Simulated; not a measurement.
# CaPd3, r2SCAN with spin-orbit coupling: a self-consistent calculation at fixed positions

Program: an electronic-structure code (development build), plane waves with its own PAW datasets. The cell is a known structure type with other elements put in, then strained and with its atoms displaced. It was generated, and needn't be a real material.

## Input

Lengths are in Å, energies in eV and positions fractional. Keys for the starting density, mixing and convergence are left out.

```yaml
crystal:
  lattice:
    - [4.056363, 0.008719, -0.006014]
    - [0.008719, 4.082746, -0.010798]
    - [-0.006014, -0.010798, 4.08965]
  atoms:
    - { symbol: Ca, position: [0.978262, 0.009134, 0.957222] }
    - { symbol: Pd, position: [0.976706, 0.41513, 0.500757] }
    - { symbol: Pd, position: [0.531262, 0.985925, 0.374298] }
    - { symbol: Pd, position: [0.468989, 0.504629, 0.977948] }
kpoints:
  mp_grid: { grid: [5, 5, 5], shift: [0.0, 0.5, 0.0] }
magnetization:
  noncollinear: true
  spin_orbit: true
scf:
  occupations: { method: fermi_dirac }
hamiltonian:
  pseudopotentials: { kind: paw_fr }
  xc: r2scan
basis:
  ecutwfc: 500
```

## Result

- Free energy: -22757.5934 eV per cell, -5689.3983 eV per atom (its zero depends on the PAW datasets)
- Energy extrapolated to zero smearing: -22757.5601 eV per cell
- Valence electrons: 64
- k-points at the start of the run: 63
- Spin: spinor wavefunctions, with every site's spin moment under 0.01 μB

Electrons near each atom are the smooth valence density's integral over a sphere (radii in Å: Ca 1.40, Pd 1.40). The spheres may overlap, only waves up to 11 Å⁻¹ are summed, and the values aren't ionic charges.

| Atom | Electrons |
|---|---|
| Ca 1 | 8.88 |
| Pd 2 | 17.39 |
| Pd 3 | 17.45 |
| Pd 4 | 17.38 |

Long-wave Fourier components of the smooth valence density, as its integral over the cell times exp(-iG·r), in electrons:

| h k l | d, Å | Re | Im |
|---|---|---|---|
| 0 0 1 | 4.090 | -3.33 | -6.17 |
| 0 1 0 | 4.083 | -5.22 | -5.96 |
| 1 0 0 | 4.056 | -6.78 | 3.04 |
| 0 1 -1 | 2.897 | -4.94 | 13.3 |
| 1 0 -1 | 2.884 | -10.9 | -12.5 |
| 1 1 0 | 2.884 | -3.46 | -3.61 |
| 0 1 1 | 2.882 | -3.36 | -3.12 |
| 1 0 1 | 2.876 | -7.50 | 3.19 |
| 1 -1 0 | 2.871 | -4.93 | 11.0 |
| 1 1 -1 | 2.363 | 26.5 | -1.96 |
| 1 -1 1 | 2.352 | 29.2 | 6.17 |
| 1 1 1 | 2.350 | 27.3 | 15.9 |
| 1 -1 -1 | 2.348 | 26.5 | -11.1 |
| 0 0 2 | 2.045 | 18.2 | 11.6 |

This state isn't known to be the ground state.
